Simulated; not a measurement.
# SrHGeGa, PBE: a self-consistent calculation at fixed positions

Program: an electronic-structure code (development build), plane waves with its own PAW datasets. The cell is strained, with displaced atoms. It was generated, and needn't be a real material.

## Input

Lengths are in Å, energies in eV and positions fractional. Keys for the starting density, mixing and convergence are left out.

```yaml
crystal:
  lattice:
    - [4.234193, 0.063404, -0.005386]
    - [-2.062187, 3.648814, -0.066199]
    - [-0.006339, -0.093624, 4.948149]
  atoms:
    - { symbol: Sr, position: [0.005262, 0.000328, 0.005492] }
    - { symbol: H, position: [0.674056, 0.334507, 0.906064] }
    - { symbol: Ge, position: [0.348279, 0.674975, 0.444387] }
    - { symbol: Ga, position: [0.672884, 0.337683, 0.559633] }
kpoints:
  mp_grid: { grid: [5, 5, 4], shift: [0.5, 0.5, 0.5] }
magnetization:
  spin_polarized: false
scf:
  occupations: { method: fermi_dirac }
  lower_state_search: "off"
hamiltonian:
  pseudopotentials: { kind: paw }
  xc: pbe
basis:
  ecutwfc: 420
```

## Result

- Free energy: -11639.9984 eV per cell, -2909.9996 eV per atom (its zero depends on the PAW datasets)
- Energy extrapolated to zero smearing: -11639.9975 eV per cell
- Valence electrons: 38
- k-points at the start of the run: 50
- Spin: not polarised

Electrons near each atom are the smooth valence density's integral over a sphere (radii in Å: Sr 1.40, H 0.66, Ge 1.40, Ga 1.40). The spheres may overlap, only waves up to 11 Å⁻¹ are summed, and the values aren't ionic charges.

| Atom | Electrons |
|---|---|
| Sr 1 | 8.06 |
| H 2 | 0.69 |
| Ge 3 | 13.09 |
| Ga 4 | 12.27 |

Long-wave Fourier components of the smooth valence density, as its integral over the cell times exp(-iG·r), in electrons:

| h k l | d, Å | Re | Im |
|---|---|---|---|
| 0 0 1 | 4.946 | -13.8 | 0.19 |
| 1 0 0 | 3.717 | -5.65 | 0.57 |
| 0 1 0 | 3.677 | -4.93 | 0.41 |
| 1 -1 0 | 3.622 | -4.91 | 0.12 |
| 0 1 -1 | 3.006 | 6.72 | -0.87 |
| 1 0 -1 | 3.001 | 19.6 | 0.28 |
| 1 -1 1 | 2.946 | 18.7 | -1.93 |
| 1 0 1 | 2.942 | 7.35 | 0.36 |
| 0 1 1 | 2.899 | 18.5 | -1.95 |
| 1 -1 -1 | 2.899 | 6.42 | -0.89 |
| 0 0 2 | 2.473 | 16.2 | 0.29 |
| 1 1 0 | 2.149 | 18.1 | -1.72 |
| 2 -1 0 | 2.116 | 17.9 | -1.61 |
| 1 -2 0 | 2.095 | 17.7 | 0.10 |

This state isn't known to be the ground state.
